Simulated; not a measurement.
# Co2B6V2, PBE: a self-consistent calculation at fixed positions

Program: an electronic-structure code (development build), plane waves with its own PAW datasets. The cell is strained, with displaced atoms. It was generated, and needn't be a real material.

## Input

Lengths are in Å, energies in eV and positions fractional. Keys for the starting density, mixing and convergence are left out.

```yaml
crystal:
  lattice:
    - [3.027799, 0.090624, 0.101922]
    - [1.252313, -8.589411, -0.122954]
    - [-0.099911, -0.059062, -2.974576]
  atoms:
    - { symbol: Co, position: [0.20888, 0.615547, 0.713877] }
    - { symbol: Co, position: [0.811319, 0.400225, 0.240369] }
    - { symbol: B, position: [0.664132, 0.700822, 0.678843] }
    - { symbol: B, position: [0.370719, 0.283317, 0.234555] }
    - { symbol: V, position: [0.948672, 0.156593, 0.76531] }
    - { symbol: V, position: [0.067841, 0.856545, 0.254984] }
    - { symbol: B, position: [0.293601, 0.370986, 0.783207] }
    - { symbol: B, position: [0.680075, 0.647007, 0.257494] }
    - { symbol: B, position: [0.533557, 0.946508, 0.750412] }
    - { symbol: B, position: [0.46698, 0.044509, 0.24029] }
kpoints:
  mp_grid: { grid: [6, 2, 6], shift: [0.0, 0.5, 0.5] }
magnetization:
  spin_polarized: false
scf:
  occupations: { method: methfessel_paxton, width: 0.0411 }
  lower_state_search: "off"
hamiltonian:
  pseudopotentials: { kind: paw }
  xc: pbe
basis:
  ecutwfc: 420
```

## Result

- Free energy: -17012.8924 eV per cell, -1701.2892 eV per atom (its zero depends on the PAW datasets)
- Energy extrapolated to zero smearing: -17012.8925 eV per cell
- Valence electrons: 78
- k-points at the start of the run: 36
- Spin: not polarised

Electrons near each atom are the smooth valence density's integral over a sphere (radii in Å: Co 1.39, B 1.15, V 1.40). The spheres may overlap, only waves up to 11 Å⁻¹ are summed, and the values aren't ionic charges.

| Atom | Electrons |
|---|---|
| Co 1 | 18.34 |
| Co 2 | 17.99 |
| B 3 | 4.74 |
| B 4 | 4.02 |
| V 5 | 12.79 |
| V 6 | 12.93 |
| B 7 | 3.58 |
| B 8 | 3.88 |
| B 9 | 3.39 |
| B 10 | 3.44 |

Long-wave Fourier components of the smooth valence density, as its integral over the cell times exp(-iG·r), in electrons:

| h k l | d, Å | Re | Im |
|---|---|---|---|
| 0 1 0 | 8.618 | -10.8 | 0.95 |
| 0 2 0 | 4.309 | -1.02 | -0.19 |
| 1 0 0 | 3.003 | 18.1 | -1.20 |
| 0 0 1 | 2.968 | -1.72 | -0.49 |
| 1 1 0 | 2.945 | 16.7 | -2.36 |
| 0 3 0 | 2.873 | 1.50 | 0.34 |
| 0 1 1 | 2.839 | -1.62 | -3.98 |
| 0 1 -1 | 2.775 | 5.30 | -4.32 |
| 1 -1 0 | 2.739 | -13.8 | 0.26 |
| 1 2 0 | 2.611 | -16.6 | 2.94 |
| 0 2 1 | 2.488 | 33.2 | 0.00 |
| 0 2 -1 | 2.403 | -32.3 | 5.82 |
| 1 -2 0 | 2.340 | 10.5 | 0.15 |
| 1 3 0 | 2.208 | 8.32 | -2.54 |

This state isn't known to be the ground state.
